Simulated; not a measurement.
# O7Mg2P2, a composed functional: a self-consistent calculation at fixed positions

Program: an electronic-structure code (development build), plane waves with its own PAW datasets. The cell is disordered. It was generated, and needn't be a real material.

## Input

Lengths are in Å, energies in eV and positions fractional. Keys for the starting density, mixing and convergence are left out.

```yaml
crystal:
  lattice:
    - [5.957896, 0.16933, 0.422593]
    - [0.173676, 3.965728, 1.275235]
    - [0.000621, 0.074937, 5.296909]
  atoms:
    - { symbol: O, position: [0.453652, 0.827931, 0.604447] }
    - { symbol: O, position: [0.691999, 0.383759, 0.11972] }
    - { symbol: O, position: [0.929788, 0.095073, 0.291279] }
    - { symbol: O, position: [0.605193, 0.235157, 0.486332] }
    - { symbol: O, position: [0.83454, 0.235002, 0.71575] }
    - { symbol: Mg, position: [0.021317, 0.715954, 0.030109] }
    - { symbol: Mg, position: [0.241864, 0.324682, 0.698944] }
    - { symbol: P, position: [0.583714, 0.914644, 0.949189] }
    - { symbol: P, position: [0.291523, 0.105437, 0.234757] }
    - { symbol: O, position: [0.904823, 0.685658, 0.564755] }
    - { symbol: O, position: [0.388414, 0.58152, 0.258531] }
kpoints:
  mp_grid: { grid: [3, 5, 4], shift: [0.5, 0.0, 0.5] }
magnetization:
  spin_polarized: false
scf:
  occupations: { method: fermi_dirac }
  lower_state_search: "off"
hamiltonian:
  pseudopotentials: { kind: paw }
  xc: { exchange: r2scan, correlation: pbesol }
basis:
  ecutwfc: 500
```

## Result

- Free energy: -9344.4462 eV per cell, -849.4951 eV per atom (its zero depends on the PAW datasets)
- Energy extrapolated to zero smearing: -9344.3595 eV per cell
- Valence electrons: 72
- k-points at the start of the run: 30
- Spin: not polarised

Electrons near each atom are the smooth valence density's integral over a sphere (radii in Å: O 0.95, Mg 1.40, P 1.39). The spheres may overlap, only waves up to 11 Å⁻¹ are summed, and the values aren't ionic charges.

| Atom | Electrons |
|---|---|
| O 1 | 5.46 |
| O 2 | 5.42 |
| O 3 | 5.42 |
| O 4 | 5.32 |
| O 5 | 5.41 |
| Mg 6 | 8.72 |
| Mg 7 | 8.88 |
| P 8 | 4.28 |
| P 9 | 4.39 |
| O 10 | 5.37 |
| O 11 | 5.58 |

Long-wave Fourier components of the smooth valence density, as its integral over the cell times exp(-iG·r), in electrons:

| h k l | d, Å | Re | Im |
|---|---|---|---|
| 1 0 0 | 5.945 | 1.50 | 2.10 |
| 0 0 1 | 5.015 | -4.46 | 0.15 |
| 0 1 0 | 3.941 | -3.64 | -4.15 |
| 1 0 1 | 3.921 | 8.43 | 1.01 |
| 1 0 -1 | 3.751 | 4.13 | -1.09 |
| 0 1 1 | 3.720 | 1.11 | 6.34 |
| 1 1 0 | 3.398 | 4.17 | 6.87 |
| 1 1 1 | 3.307 | 2.13 | -12.7 |
| 1 -1 0 | 3.182 | -2.94 | -1.18 |
| 1 -1 -1 | 3.020 | 3.04 | -4.63 |
| 2 0 0 | 2.973 | 3.53 | 7.90 |
| 0 1 -1 | 2.712 | -6.39 | 5.61 |
| 2 0 1 | 2.609 | 0.97 | -13.9 |
| 2 0 -1 | 2.508 | 1.79 | -0.20 |

This state isn't known to be the ground state.
